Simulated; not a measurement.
# Ca3Lu3Pb3, a composed functional: a self-consistent calculation at fixed positions

Program: an electronic-structure code (development build), plane waves with its own PAW datasets. The cell is a known structure type with other elements put in, at an estimated volume. It was generated, and needn't be a real material.

## Input

Lengths are in Å, energies in eV and positions fractional. Keys for the starting density, mixing and convergence are left out.

```yaml
crystal:
  lattice:
    - [2.612754, 4.525418, 0.0]
    - [-2.612754, 4.525418, 0.0]
    - [0.0, 0.0, 11.641663]
  atoms:
    - { symbol: Ca, position: [0.0, 0.0, 0.3342] }
    - { symbol: Ca, position: [0.0, 0.0, 0.6658] }
    - { symbol: Ca, position: [0.0, 0.0, 0.0] }
    - { symbol: Lu, position: [0.6667, 0.6666, 0.208] }
    - { symbol: Lu, position: [0.6666, 0.6667, 0.792] }
    - { symbol: Lu, position: [0.3333, 0.3334, 0.5] }
    - { symbol: Pb, position: [0.3333, 0.3334, 0.1533] }
    - { symbol: Pb, position: [0.3334, 0.3333, 0.8467] }
    - { symbol: Pb, position: [0.6667, 0.6666, 0.5] }
kpoints:
  mp_grid: { grid: [4, 4, 2], shift: [0.0, 0.0, 0.0] }
magnetization:
  spin_polarized: false
scf:
  occupations: { method: fermi_dirac, width: 0.0128 }
  lower_state_search: "off"
hamiltonian:
  pseudopotentials: { kind: paw }
  xc: { exchange: r2scan, correlation: pbesol }
basis:
  ecutwfc: 500
```

## Result

- Free energy: -85550.4410 eV per cell, -9505.6046 eV per atom (its zero depends on the PAW datasets)
- Energy extrapolated to zero smearing: -85550.4392 eV per cell
- Valence electrons: 147
- k-points at the start of the run: 20
- Spin: not polarised

Electrons near each atom are the smooth valence density's integral over a sphere (radii in Å: Ca 1.40, Lu 1.40, Pb 1.40). The spheres may overlap, only waves up to 11 Å⁻¹ are summed, and the values aren't ionic charges.

| Atom | Electrons |
|---|---|
| Ca 1 | 8.42 |
| Ca 2 | 8.42 |
| Ca 3 | 8.34 |
| Lu 4 | 22.78 |
| Lu 5 | 22.78 |
| Lu 6 | 22.79 |
| Pb 7 | 12.17 |
| Pb 8 | 12.17 |
| Pb 9 | 12.23 |

Long-wave Fourier components of the smooth valence density, as its integral over the cell times exp(-iG·r), in electrons:

| h k l | d, Å | Re | Im |
|---|---|---|---|
| 0 0 1 | 11.642 | -9.73 | 0.00 |
| 0 0 2 | 5.821 | -12.4 | 0.00 |
| 0 1 0 | 4.525 | -24.8 | 8.77 |
| 1 0 0 | 4.525 | -24.7 | 8.76 |
| 1 1 0 | 4.525 | -24.7 | -8.77 |
| 0 1 1 | 4.218 | 4.03 | 7.94 |
| 0 1 -1 | 4.218 | 4.03 | 7.91 |
| 1 0 1 | 4.218 | 4.02 | 7.91 |
| 1 0 -1 | 4.218 | 4.01 | 7.94 |
| 1 1 1 | 4.218 | 4.02 | -7.93 |
| 1 1 -1 | 4.218 | 4.02 | -7.93 |
| 0 0 3 | 3.881 | -54.8 | 0.00 |
| 0 1 2 | 3.573 | 5.57 | -31.0 |
| 0 1 -2 | 3.573 | 5.57 | -31.1 |

This state isn't known to be the ground state.
